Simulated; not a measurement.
# SbO2La2, PBE: a self-consistent calculation at fixed positions

Program: an electronic-structure code (development build), plane waves with its own PAW datasets. The cell is a known structure type with other elements put in, then strained and with its atoms displaced. It was generated, and needn't be a real material.

## Input

Lengths are in Å, energies in eV and positions fractional. Keys for the starting density, mixing and convergence are left out.

```yaml
crystal:
  lattice:
    - [-0.01332, 4.066068, -0.021373]
    - [4.028037, -0.01332, -0.026516]
    - [2.052621, 2.062858, -6.781027]
  atoms:
    - { symbol: Sb, position: [0.951407, 2.4e-05, 0.017311] }
    - { symbol: O, position: [0.195338, 0.781796, 0.488978] }
    - { symbol: O, position: [0.80776, 0.286511, 0.503179] }
    - { symbol: La, position: [0.373551, 0.312564, 0.295201] }
    - { symbol: La, position: [0.640609, 0.659515, 0.691379] }
kpoints:
  mp_grid: { grid: [5, 5, 3], shift: [0.0, 0.0, 0.0] }
magnetization:
  spin_polarized: false
scf:
  occupations: { method: fermi_dirac }
  lower_state_search: "off"
hamiltonian:
  pseudopotentials: { kind: paw }
  xc: pbe
basis:
  ecutwfc: 420
```

## Result

- Free energy: -20126.8376 eV per cell, -4025.3675 eV per atom (its zero depends on the PAW datasets)
- Energy extrapolated to zero smearing: -20126.8068 eV per cell
- Valence electrons: 49
- k-points at the start of the run: 38
- Spin: not polarised

Electrons near each atom are the smooth valence density's integral over a sphere (radii in Å: Sb 1.40, O 0.95, La 1.40). The spheres may overlap, only waves up to 11 Å⁻¹ are summed, and the values aren't ionic charges.

| Atom | Electrons |
|---|---|
| Sb 1 | 13.14 |
| O 2 | 5.69 |
| O 3 | 5.66 |
| La 4 | 8.32 |
| La 5 | 8.26 |

Long-wave Fourier components of the smooth valence density, as its integral over the cell times exp(-iG·r), in electrons:

| h k l | d, Å | Re | Im |
|---|---|---|---|
| 0 0 1 | 6.756 | -3.88 | -1.98 |
| 1 0 1 | 3.905 | 0.88 | 2.09 |
| 1 0 0 | 3.882 | 6.16 | 3.56 |
| 0 1 1 | 3.874 | 3.41 | -2.30 |
| 0 1 0 | 3.846 | 5.32 | -0.46 |
| 0 0 2 | 3.378 | 11.5 | -2.27 |
| 1 0 2 | 3.034 | 21.0 | 1.28 |
| 0 1 2 | 3.022 | 15.1 | -0.52 |
| 1 0 -1 | 3.002 | 12.8 | 3.02 |
| 0 1 -1 | 2.983 | 16.4 | 1.37 |
| 1 -1 0 | 2.871 | 7.16 | -0.08 |
| 1 1 1 | 2.852 | 7.77 | 3.91 |
| 1 -1 -1 | 2.644 | 14.6 | 4.72 |
| 1 1 2 | 2.643 | 13.3 | -0.86 |

This state isn't known to be the ground state.
